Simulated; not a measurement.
# Mo2LuB2, PBE: a self-consistent calculation at fixed positions

Program: an electronic-structure code (development build), plane waves with its own PAW datasets. The cell is a known structure type with other elements put in, then strained and with its atoms displaced. It was generated, and needn't be a real material.

## Input

Lengths are in Å, energies in eV and positions fractional. Keys for the starting density, mixing and convergence are left out.

```yaml
crystal:
  lattice:
    - [-0.055034, 3.528427, 0.032921]
    - [3.512904, -0.055034, -0.038402]
    - [1.779903, 1.693002, -4.802974]
  atoms:
    - { symbol: Mo, position: [0.727294, 0.2263, 0.513266] }
    - { symbol: Mo, position: [0.247819, 0.70442, 0.524482] }
    - { symbol: Lu, position: [0.990437, 0.995084, 0.034112] }
    - { symbol: B, position: [0.343851, 0.386055, 0.258199] }
    - { symbol: B, position: [0.607175, 0.649227, 0.7106] }
kpoints:
  mp_grid: { grid: [5, 6, 4], shift: [0.0, 0.0, 0.0] }
magnetization:
  spin_polarized: false
scf:
  occupations: { method: fermi_dirac }
  lower_state_search: "off"
hamiltonian:
  pseudopotentials: { kind: paw }
  xc: pbe
basis:
  ecutwfc: 420
```

## Result

- Free energy: -24952.8979 eV per cell, -4990.5796 eV per atom (its zero depends on the PAW datasets)
- Energy extrapolated to zero smearing: -24952.8659 eV per cell
- Valence electrons: 59
- k-points at the start of the run: 62
- Spin: not polarised

Electrons near each atom are the smooth valence density's integral over a sphere (radii in Å: Mo 1.40, Lu 1.40, B 1.15). The spheres may overlap, only waves up to 11 Å⁻¹ are summed, and the values aren't ionic charges.

| Atom | Electrons |
|---|---|
| Mo 1 | 13.97 |
| Mo 2 | 14.05 |
| Lu 3 | 23.18 |
| B 4 | 3.28 |
| B 5 | 3.95 |

Long-wave Fourier components of the smooth valence density, as its integral over the cell times exp(-iG·r), in electrons:

| h k l | d, Å | Re | Im |
|---|---|---|---|
| 0 0 1 | 4.799 | -1.77 | -1.98 |
| 1 0 0 | 3.330 | 14.8 | 0.67 |
| 0 1 1 | 3.320 | 16.4 | -3.28 |
| 1 0 1 | 3.291 | 17.6 | -3.42 |
| 0 1 0 | 3.275 | 14.7 | 0.59 |
| 1 -1 0 | 2.528 | 4.94 | 2.86 |
| 1 1 1 | 2.450 | 4.86 | -3.72 |
| 0 0 2 | 2.399 | 23.0 | -9.33 |
| 1 0 -1 | 2.391 | 16.2 | 4.18 |
| 0 1 2 | 2.390 | 15.3 | -5.56 |
| 1 0 2 | 2.349 | 13.5 | -4.38 |
| 0 1 -1 | 2.340 | 16.7 | 3.55 |
| 1 -1 -1 | 2.263 | 24.2 | 3.02 |
| 1 -1 1 | 2.211 | 23.2 | -5.22 |

This state isn't known to be the ground state.
